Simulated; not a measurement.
# Sr2H2I2, PBE: a self-consistent calculation at fixed positions

Program: an electronic-structure code (development build), plane waves with its own PAW datasets. The cell is a crystal's, with a point defect. It was generated, and needn't be a real material.

## Input

Lengths are in Å, energies in eV and positions fractional. Keys for the starting density, mixing and convergence are left out.

```yaml
crystal:
  lattice:
    - [4.440362, 0.033892, 0.029285]
    - [0.033892, 4.436667, 0.034466]
    - [0.056614, 0.06663, 8.550455]
  atoms:
    - { symbol: Sr, position: [0.995822, 0.508651, 0.192011] }
    - { symbol: H, position: [0.548773, 0.922072, 0.787094] }
    - { symbol: H, position: [0.040609, 0.055665, 0.983841] }
    - { symbol: Sr, position: [0.46059, 0.551254, 0.026152] }
    - { symbol: I, position: [0.016885, 0.506678, 0.672757] }
    - { symbol: I, position: [0.556257, 0.954744, 0.349101] }
kpoints:
  mp_grid: { grid: [4, 4, 2], shift: [0.5, 0.0, 0.0] }
magnetization:
  spin_polarized: false
scf:
  occupations: { method: fermi_dirac }
  lower_state_search: "off"
hamiltonian:
  pseudopotentials: { kind: paw }
  xc: pbe
basis:
  ecutwfc: 420
```

## Result

- Free energy: -22144.2206 eV per cell, -3690.7034 eV per atom (its zero depends on the PAW datasets)
- Energy extrapolated to zero smearing: -22144.1545 eV per cell
- Valence electrons: 56
- k-points at the start of the run: 16
- Spin: not polarised

Electrons near each atom are the smooth valence density's integral over a sphere (radii in Å: Sr 1.40, H 0.66, I 1.40). The spheres may overlap, only waves up to 11 Å⁻¹ are summed, and the values aren't ionic charges.

| Atom | Electrons |
|---|---|
| Sr 1 | 8.26 |
| H 2 | 0.50 |
| H 3 | 0.54 |
| Sr 4 | 8.21 |
| I 5 | 15.00 |
| I 6 | 15.09 |

Long-wave Fourier components of the smooth valence density, as the integral over the cell of the density times exp(-iG·r), in electrons:

| h k l | d, Å | Re | Im |
|---|---|---|---|
| 0 0 1 | 8.549 | -3.62 | -7.18 |
| 1 0 0 | 4.440 | 1.03 | 1.68 |
| 0 1 0 | 4.436 | -11.7 | 6.82 |
| 0 0 2 | 4.275 | -10.1 | -4.42 |
| 0 1 1 | 3.962 | -5.23 | -13.6 |
| 1 0 1 | 3.961 | 2.36 | 11.4 |
| 1 0 -1 | 3.919 | -6.22 | -18.3 |
| 0 1 -1 | 3.913 | -10.4 | 12.6 |
| 1 1 0 | 3.162 | -21.0 | 1.50 |
| 1 -1 0 | 3.115 | -19.2 | 9.71 |
| 0 1 2 | 3.102 | 0.14 | 22.7 |
| 1 0 2 | 3.100 | -13.9 | -21.8 |
| 1 0 -2 | 3.059 | -4.34 | 17.2 |
| 0 1 -2 | 3.055 | 3.89 | -23.4 |

This state isn't known to be the ground state.
